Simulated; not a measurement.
# CsI, PBEsol with spin-orbit coupling: a self-consistent calculation at fixed positions

Program: an electronic-structure code (development build), plane waves with its own PAW datasets. The cell is a known structure type with other elements put in, then strained and with its atoms displaced. It was generated, and needn't be a real material.

## Input

Lengths are in Å, energies in eV and positions fractional. Keys for the starting density, mixing and convergence are left out.

```yaml
crystal:
  lattice:
    - [-0.084782, 3.789067, 3.657102]
    - [3.718373, -0.074485, 3.646805]
    - [3.656197, 3.716595, -0.012309]
  atoms:
    - { symbol: Cs, position: [0.997653, 0.983568, 0.02846] }
    - { symbol: I, position: [0.488707, 0.522528, 0.502693] }
kpoints:
  mp_grid: { grid: [4, 4, 4], shift: [0.5, 0.0, 0.0] }
magnetization:
  noncollinear: true
  spin_orbit: true
scf:
  occupations: { method: fermi_dirac, width: 0.0336 }
hamiltonian:
  pseudopotentials: { kind: paw_fr }
  xc: pbesol
basis:
  ecutwfc: 420
```

## Result

- Free energy: -13028.2569 eV per cell, -6514.1284 eV per atom (its zero depends on the PAW datasets)
- Energy extrapolated to zero smearing: -13028.2569 eV per cell
- Valence electrons: 26
- k-points at the start of the run: 32
- Spin: spinor wavefunctions, with every site's spin moment under 0.01 μB

Electrons near each atom are the smooth valence density's integral over a sphere (radii in Å: Cs 1.40, I 1.40). The spheres may overlap, only waves up to 11 Å⁻¹ are summed, and the values aren't ionic charges.

| Atom | Electrons |
|---|---|
| Cs 1 | 6.69 |
| I 2 | 15.15 |

Long-wave Fourier components of the smooth valence density, as its integral over the cell times exp(-iG·r), in electrons:

| h k l | d, Å | Re | Im |
|---|---|---|---|
| 1 0 0 | 4.364 | -7.96 | -0.86 |
| 0 1 0 | 4.347 | -7.88 | 2.38 |
| 0 0 1 | 4.255 | -8.02 | -0.67 |
| 1 1 1 | 4.236 | -7.89 | 0.82 |
| 1 0 1 | 3.788 | 16.4 | -0.06 |
| 0 1 1 | 3.728 | 16.1 | -2.22 |
| 1 1 0 | 3.658 | 16.0 | -0.35 |
| 1 -1 0 | 2.710 | 11.3 | 1.73 |
| 0 1 -1 | 2.632 | 10.9 | -0.51 |
| 2 1 1 | 2.630 | 11.1 | -0.25 |
| 1 0 -1 | 2.619 | 10.9 | 1.19 |
| 1 1 2 | 2.606 | 10.8 | -1.42 |
| 1 2 1 | 2.603 | 10.7 | -1.91 |
| 2 0 1 | 2.299 | -6.23 | -1.16 |

This state isn't known to be the ground state.
